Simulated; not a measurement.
# C3Ga6Nb7, RPBE: a self-consistent calculation at fixed positions

Program: an electronic-structure code (development build), plane waves with its own PAW datasets. The cell is a known structure type with other elements put in, at an estimated volume. It was generated, and needn't be a real material.

## Input

Lengths are in Å, energies in eV and positions fractional. Keys for the starting density, mixing and convergence are left out.

```yaml
crystal:
  lattice:
    - [3.463184, 0.0, 0.0]
    - [1.731592, -18.321473, 0.0]
    - [0.0, 0.0, -3.583298]
  atoms:
    - { symbol: C, position: [0.0657, 0.8686, 0.0] }
    - { symbol: C, position: [0.9343, 0.1314, 0.0] }
    - { symbol: Ga, position: [0.1814, 0.6372, 0.5] }
    - { symbol: Ga, position: [0.8186, 0.3628, 0.5] }
    - { symbol: Nb, position: [0.56736, 0.86528, 0.5] }
    - { symbol: Nb, position: [0.43264, 0.13472, 0.5] }
    - { symbol: Ga, position: [0.7634, 0.4732, 0.5] }
    - { symbol: Ga, position: [0.2366, 0.5268, 0.5] }
    - { symbol: Ga, position: [0.652, 0.696, 0.5] }
    - { symbol: Ga, position: [0.348, 0.304, 0.5] }
    - { symbol: Nb, position: [0.0, 0.0, 0.0] }
    - { symbol: Nb, position: [0.70942, 0.58116, 0.0] }
    - { symbol: Nb, position: [0.29058, 0.41884, 0.0] }
    - { symbol: Nb, position: [0.1305, 0.739, 0.0] }
    - { symbol: Nb, position: [0.8695, 0.261, 0.0] }
    - { symbol: C, position: [0.5, 0.0, 0.5] }
kpoints:
  mp_grid: { grid: [5, 1, 5], shift: [0.0, 0.0, 0.0] }
magnetization:
  spin_polarized: false
scf:
  occupations: { method: fermi_dirac, width: 0.1416 }
  lower_state_search: "off"
hamiltonian:
  pseudopotentials: { kind: paw }
  xc: rpbe
basis:
  ecutwfc: 420
```

## Result

- Free energy: -55392.4489 eV per cell, -3462.0281 eV per atom (its zero depends on the PAW datasets)
- Energy extrapolated to zero smearing: -55392.2318 eV per cell
- Valence electrons: 181
- k-points at the start of the run: 9
- Spin: not polarised

Electrons near each atom are the smooth valence density's integral over a sphere (radii in Å: C 1.06, Ga 1.40, Nb 1.40). The spheres may overlap, only waves up to 11 Å⁻¹ are summed, and the values aren't ionic charges.

| Atom | Electrons |
|---|---|
| C 1 | 3.58 |
| C 2 | 3.58 |
| Ga 3 | 13.80 |
| Ga 4 | 13.80 |
| Nb 5 | 10.96 |
| Nb 6 | 10.96 |
| Ga 7 | 13.89 |
| Ga 8 | 13.89 |
| Ga 9 | 13.35 |
| Ga 10 | 13.35 |
| Nb 11 | 10.99 |
| Nb 12 | 11.67 |
| Nb 13 | 11.67 |
| Nb 14 | 11.54 |
| Nb 15 | 11.54 |
| C 16 | 3.54 |

Long-wave Fourier components of the smooth valence density, as its integral over the cell times exp(-iG·r), in electrons:

| h k l | d, Å | Re | Im |
|---|---|---|---|
| 0 1 0 | 18.322 | -35.7 | 0.00 |
| 0 2 0 | 9.161 | 1.27 | 0.00 |
| 0 3 0 | 6.107 | 13.9 | 0.00 |
| 0 4 0 | 4.580 | -1.34 | 0.00 |
| 0 5 0 | 3.664 | -17.1 | 0.00 |
| 0 0 1 | 3.583 | -32.4 | 0.00 |
| 0 1 1 | 3.517 | 22.2 | 0.00 |
| 0 1 -1 | 3.517 | 22.2 | 0.00 |
| 1 0 0 | 3.448 | 1.09 | 0.00 |
| 1 1 0 | 3.448 | 1.09 | 0.00 |
| 0 2 1 | 3.337 | -1.04 | 0.00 |
| 0 2 -1 | 3.337 | -1.04 | 0.00 |
| 1 2 0 | 3.332 | -3.92 | 0.00 |
| 1 -1 0 | 3.332 | -3.92 | 0.00 |

This state isn't known to be the ground state.
